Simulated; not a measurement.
# VF6Cs2Tl, r2SCAN: a self-consistent calculation at fixed positions

Program: an electronic-structure code (development build), plane waves with its own PAW datasets. The cell is a slab in vacuum. It was generated, and needn't be a real material.

## Input

Lengths are in Å, energies in eV and positions fractional. Keys for the starting density, mixing and convergence are left out.

```yaml
crystal:
  lattice:
    - [6.422404, 0.0, 0.0]
    - [3.195661, 5.576317, 0.0]
    - [0.0, 0.0, 21.02283996]
  atoms:
    - { symbol: V, position: [0.139245, 0.109742, 0.47002337] }
    - { symbol: F, position: [0.984358, 0.405529, 0.52074026] }
    - { symbol: F, position: [0.403406, 0.986688, 0.523514] }
    - { symbol: F, position: [0.289018, 0.827377, 0.42031604] }
    - { symbol: F, position: [0.852297, 0.286518, 0.41601561] }
    - { symbol: F, position: [0.279893, 0.259385, 0.42004949] }
    - { symbol: F, position: [0.000747, 0.977882, 0.51848655] }
    - { symbol: Cs, position: [0.479605, 0.440984, 0.53446735] }
    - { symbol: Cs, position: [0.78743, 0.798049, 0.40432216] }
    - { symbol: Tl, position: [0.810891, 0.768036, 0.59567784] }
kpoints:
  mp_grid: { grid: [3, 3, 1], shift: [0.5, 0.5, 0.0] }
magnetization:
  spin_polarized: false
scf:
  occupations: { method: fermi_dirac }
  lower_state_search: "off"
hamiltonian:
  pseudopotentials: { kind: paw }
  xc: r2scan
efield:
  axis: 3
  dipole_correction: true
basis:
  ecutwfc: 500
```

## Result

- Free energy: -30615.3025 eV per cell, -3061.5303 eV per atom (its zero depends on the PAW datasets)
- Energy extrapolated to zero smearing: -30615.1083 eV per cell
- Valence electrons: 86
- k-points at the start of the run: 5
- Spin: not polarised

Electrons near each atom are the smooth valence density's integral over a sphere (radii in Å: V 1.40, F 0.96, Cs 1.40, Tl 1.40). The spheres may overlap, only waves up to 11 Å⁻¹ are summed, and the values aren't ionic charges.

| Atom | Electrons |
|---|---|
| V 1 | 13.32 |
| F 2 | 6.73 |
| F 3 | 6.75 |
| F 4 | 6.73 |
| F 5 | 6.71 |
| F 6 | 6.72 |
| F 7 | 6.77 |
| Cs 8 | 6.67 |
| Cs 9 | 6.68 |
| Tl 10 | 11.12 |

Long-wave Fourier components of the smooth valence density, as its integral over the cell times exp(-iG·r), in electrons:

| h k l | d, Å | Re | Im |
|---|---|---|---|
| 0 0 1 | 21.023 | -78.0 | -5.81 |
| 0 0 2 | 10.511 | 57.0 | 9.79 |
| 0 0 3 | 7.008 | -30.7 | -10.6 |
| 0 1 0 | 5.576 | 14.5 | -2.45 |
| 1 0 0 | 5.572 | 15.1 | -4.33 |
| 1 1 0 | 5.559 | -9.80 | -15.3 |
| 0 1 1 | 5.390 | -20.4 | 1.56 |
| 0 1 -1 | 5.390 | -6.95 | 6.76 |
| 1 0 1 | 5.386 | -20.4 | 5.04 |
| 1 0 -1 | 5.386 | -7.33 | 7.02 |
| 1 1 1 | 5.374 | 1.19 | 12.3 |
| 1 1 -1 | 5.374 | 14.2 | 18.6 |
| 0 0 4 | 5.256 | 7.57 | 7.71 |
| 0 1 2 | 4.926 | 23.0 | -3.58 |

This state isn't known to be the ground state.
